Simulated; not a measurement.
# Pt2Co2F12, PBE +U: a self-consistent calculation at fixed positions

Program: an electronic-structure code (development build), plane waves with its own PAW datasets. The cell matches entry 1536613 of the Crystallography Open Database, at 1.028 times its volume per atom.

## Input

Lengths are in Å, energies in eV and positions fractional. Keys for the starting density, mixing and convergence are left out.

```yaml
crystal:
  lattice:
    - [0.0, 2.91311673, 9.29071875]
    - [5.04565106, 0.0, 0.0]
    - [0.0, -2.91310664, 4.64535938]
  atoms:
    - { symbol: Pt, position: [0.0, 0.0, 0.0] }
    - { symbol: Pt, position: [0.5, 0.5, 0.0] }
    - { symbol: Co, position: [0.0, 0.5, 0.5] }
    - { symbol: Co, position: [0.5, 0.0, 0.5] }
    - { symbol: F, position: [0.438, 0.798, 0.875] }
    - { symbol: F, position: [0.938, 0.298, 0.875] }
    - { symbol: F, position: [0.0555, 0.8195, 0.64] }
    - { symbol: F, position: [0.5555, 0.3195, 0.64] }
    - { symbol: F, position: [0.2575, 0.3825, 0.236] }
    - { symbol: F, position: [0.7575, 0.8825, 0.236] }
    - { symbol: F, position: [0.062, 0.702, 0.125] }
    - { symbol: F, position: [0.562, 0.202, 0.125] }
    - { symbol: F, position: [0.4445, 0.6805, 0.36] }
    - { symbol: F, position: [0.9445, 0.1805, 0.36] }
    - { symbol: F, position: [0.2425, 0.1175, 0.764] }
    - { symbol: F, position: [0.7425, 0.6175, 0.764] }
kpoints:
  mp_grid: { grid: [3, 4, 4], shift: [0.0, 0.5, 0.0] }
magnetization:
  spin_polarized: true
scf:
  occupations: { method: fermi_dirac }
hamiltonian:
  pseudopotentials: { kind: paw }
  xc: pbe
  hubbard:
    projectors: all-electron-ortho-atomic
    sites: [{ species: Co, l: d, u_eff: 1.84 }]
basis:
  ecutwfc: 420
```

## Result

- Free energy: -44988.3236 eV per cell, -2811.7702 eV per atom (its zero depends on the PAW datasets)
- Energy extrapolated to zero smearing: -44988.3235 eV per cell
- Valence electrons: 154
- k-points at the start of the run: 24
- Spin: collinear
- Total spin moment of the cell: about 6.0 μB

Electrons near each atom are the smooth valence density's integral over a sphere (radii in Å: Pt 1.40, Co 1.39, F 0.96). The spheres may overlap, only waves up to 11 Å⁻¹ are summed, and the values aren't ionic charges. The spin moments are the program's own, from other spheres that don't overlap.

| Atom | Electrons | Spin moment, μB |
|---|---|---|
| Pt 1 | 17.89 | 0.04 |
| Pt 2 | 17.89 | 0.04 |
| Co 3 | 16.51 | 2.55 |
| Co 4 | 16.51 | 2.55 |
| F 5 | 6.76 | 0.03 |
| F 6 | 6.76 | 0.03 |
| F 7 | 6.76 | 0.03 |
| F 8 | 6.76 | 0.03 |
| F 9 | 6.76 | 0.03 |
| F 10 | 6.76 | 0.03 |
| F 11 | 6.76 | 0.03 |
| F 12 | 6.76 | 0.03 |
| F 13 | 6.76 | 0.03 |
| F 14 | 6.76 | 0.03 |
| F 15 | 6.76 | 0.03 |
| F 16 | 6.76 | 0.03 |

Long-wave Fourier components of the smooth valence density, as its integral over the cell times exp(-iG·r), in electrons:

| h k l | d, Å | Re | Im |
|---|---|---|---|
| 2 0 1 | 4.645 | -0.53 | 0.00 |
| 0 0 1 | 4.170 | 2.35 | 0.00 |
| 1 1 0 | 4.170 | 2.34 | 0.00 |
| 1 -1 0 | 4.170 | 2.34 | 0.00 |
| 2 0 0 | 3.702 | 63.0 | 0.00 |
| 1 1 1 | 3.702 | 63.0 | 0.00 |
| 1 -1 1 | 3.702 | 63.0 | 0.00 |
| 3 1 1 | 2.724 | 33.0 | 0.00 |
| 3 -1 1 | 2.724 | 33.0 | 0.00 |
| 2 0 2 | 2.724 | 33.0 | 0.00 |
| 1 1 -1 | 2.523 | 13.5 | 0.00 |
| 1 -1 -1 | 2.523 | 13.5 | 0.00 |
| 0 2 0 | 2.523 | 13.5 | 0.00 |
| 4 0 1 | 2.350 | -8.11 | 0.00 |

This state isn't known to be the ground state.
